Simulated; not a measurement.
# Dy2Cs2Se6Tl2, PBE: a self-consistent calculation at fixed positions

Program: an electronic-structure code (development build), plane waves with its own PAW datasets. The cell is a known structure type with other elements put in, then strained and with its atoms displaced. It was generated, and needn't be a real material.

## Input

Lengths are in Å, energies in eV and positions fractional. Keys for the starting density, mixing and convergence are left out.

```yaml
crystal:
  lattice:
    - [4.427827, -0.025817, 0.210275]
    - [2.263216, -7.861168, 0.267549]
    - [-0.555714, 0.224761, -11.053767]
  atoms:
    - { symbol: Dy, position: [0.035297, 0.992934, 0.024972] }
    - { symbol: Dy, position: [0.914635, 0.023634, 0.494251] }
    - { symbol: Cs, position: [0.811008, 0.527547, 0.779158] }
    - { symbol: Cs, position: [0.236654, 0.5077, 0.256084] }
    - { symbol: Se, position: [0.370541, 0.249209, 0.923592] }
    - { symbol: Se, position: [0.733811, 0.707322, 0.457302] }
    - { symbol: Se, position: [0.593057, 0.753772, 0.057467] }
    - { symbol: Se, position: [0.344325, 0.21032, 0.581606] }
    - { symbol: Se, position: [0.090118, 0.911865, 0.747607] }
    - { symbol: Se, position: [0.99003, 0.095645, 0.238188] }
    - { symbol: Tl, position: [0.482683, 0.110329, 0.747106] }
    - { symbol: Tl, position: [0.633931, 0.952314, 0.272388] }
kpoints:
  mp_grid: { grid: [4, 3, 2], shift: [0.5, 0.0, 0.0] }
magnetization:
  spin_polarized: false
scf:
  occupations: { method: fermi_dirac, width: 0.0638 }
  lower_state_search: "off"
hamiltonian:
  pseudopotentials: { kind: paw }
  xc: pbe
basis:
  ecutwfc: 420
```

## Result

- Free energy: -88252.8258 eV per cell, -7354.4022 eV per atom (its zero depends on the PAW datasets)
- Energy extrapolated to zero smearing: -88252.3524 eV per cell
- Valence electrons: 180
- k-points at the start of the run: 12
- Spin: not polarised

Electrons near each atom are the smooth valence density's integral over a sphere (radii in Å: Dy 1.40, Cs 1.40, Se 1.40, Tl 1.40). The spheres may overlap, only waves up to 11 Å⁻¹ are summed, and the values aren't ionic charges.

| Atom | Electrons |
|---|---|
| Dy 1 | 18.00 |
| Dy 2 | 17.96 |
| Cs 3 | 6.71 |
| Cs 4 | 6.70 |
| Se 5 | 15.34 |
| Se 6 | 14.92 |
| Se 7 | 15.05 |
| Se 8 | 15.79 |
| Se 9 | 15.09 |
| Se 10 | 15.46 |
| Tl 11 | 12.13 |
| Tl 12 | 11.58 |

Long-wave Fourier components of the smooth valence density, as its integral over the cell times exp(-iG·r), in electrons:

| h k l | d, Å | Re | Im |
|---|---|---|---|
| 0 0 1 | 11.008 | -0.28 | 1.53 |
| 0 1 0 | 7.843 | 67.0 | -4.71 |
| 0 1 -1 | 6.513 | -17.2 | 3.87 |
| 0 1 1 | 6.270 | 15.2 | -0.12 |
| 0 0 2 | 5.504 | 10.8 | -3.88 |
| 0 1 -2 | 4.593 | 1.21 | 18.4 |
| 0 1 2 | 4.423 | 1.63 | -2.71 |
| 1 1 0 | 4.257 | -6.19 | 4.68 |
| 1 0 0 | 4.237 | 10.8 | 3.67 |
| 1 1 -1 | 4.118 | 18.4 | -4.37 |
| 1 0 -1 | 4.068 | -28.1 | -5.76 |
| 0 2 0 | 3.921 | 9.48 | -21.2 |
| 1 0 1 | 3.849 | 14.6 | -24.5 |
| 1 1 1 | 3.837 | -0.67 | -18.9 |

This state isn't known to be the ground state.
